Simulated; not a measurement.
# K2PtS2, HSE06: a self-consistent calculation at fixed positions

Program: an electronic-structure code (development build), plane waves with its own PAW datasets. The cell is strained, with displaced atoms. It was generated, and needn't be a real material.

## Input

Lengths are in Å, energies in eV and positions fractional. Keys for the starting density, mixing and convergence are left out.

```yaml
crystal:
  lattice:
    - [0.011204, 0.012596, 3.586353]
    - [4.706962, -3.581178, 1.795377]
    - [4.66466, 3.540021, -1.766135]
  atoms:
    - { symbol: K, position: [0.429204, 0.735078, 0.667798] }
    - { symbol: K, position: [0.493565, 0.31108, 0.314018] }
    - { symbol: Pt, position: [0.023285, 0.015869, 0.003391] }
    - { symbol: S, position: [0.670867, 0.834947, 0.173917] }
    - { symbol: S, position: [0.255565, 0.256932, 0.74736] }
kpoints:
  mp_grid: { grid: [4, 2, 2], shift: [0, 0, 0] }
magnetization:
  spin_polarized: false
scf:
  occupations: { method: fermi_dirac }
hamiltonian:
  pseudopotentials: { kind: paw }
  xc: hse06
basis:
  ecutwfc: 420
```

## Result

The hybrid ran on the mesh above. Its free energy and density were then corrected to a 6×3×3 mesh, by adding the change that a PBE run showed between the two meshes.

- Free energy: -17412.0577 eV per cell, -3482.4115 eV per atom (its zero depends on the PAW datasets)
- Valence electrons: 48
- k-points at the start of the run: 12
- Spin: not polarised

Electrons near each atom are the smooth valence density's integral over a sphere (radii in Å: K 1.40, Pt 1.40, S 1.32). The spheres may overlap, only waves up to 11 Å⁻¹ are summed, and the values aren't ionic charges.

| Atom | Electrons |
|---|---|
| K 1 | 7.86 |
| K 2 | 7.87 |
| Pt 3 | 17.34 |
| S 4 | 5.80 |
| S 5 | 5.36 |

Long-wave Fourier components of the smooth valence density, as the integral over the cell of the density times exp(-iG·r), in electrons:

| h k l | d, Å | Re | Im |
|---|---|---|---|
| 0 1 0 | 5.700 | 14.2 | -1.74 |
| 0 0 1 | 5.652 | 11.1 | -0.13 |
| 0 1 1 | 4.686 | 12.7 | -1.20 |
| 0 1 -1 | 3.567 | 18.2 | -0.07 |
| 1 1 0 | 3.356 | 9.91 | -2.11 |
| 1 0 -1 | 3.342 | 8.21 | -0.87 |
| 1 0 0 | 3.213 | -0.17 | -4.56 |
| 1 1 -1 | 3.195 | -0.49 | -2.66 |
| 0 2 1 | 2.871 | 18.7 | -4.39 |
| 0 1 2 | 2.852 | 19.8 | -1.53 |
| 0 2 0 | 2.850 | -1.65 | 2.73 |
| 0 0 2 | 2.826 | 0.71 | -3.12 |
| 1 1 1 | 2.652 | 13.8 | -1.84 |
| 1 2 0 | 2.652 | 15.2 | -3.33 |

This state isn't known to be the ground state.
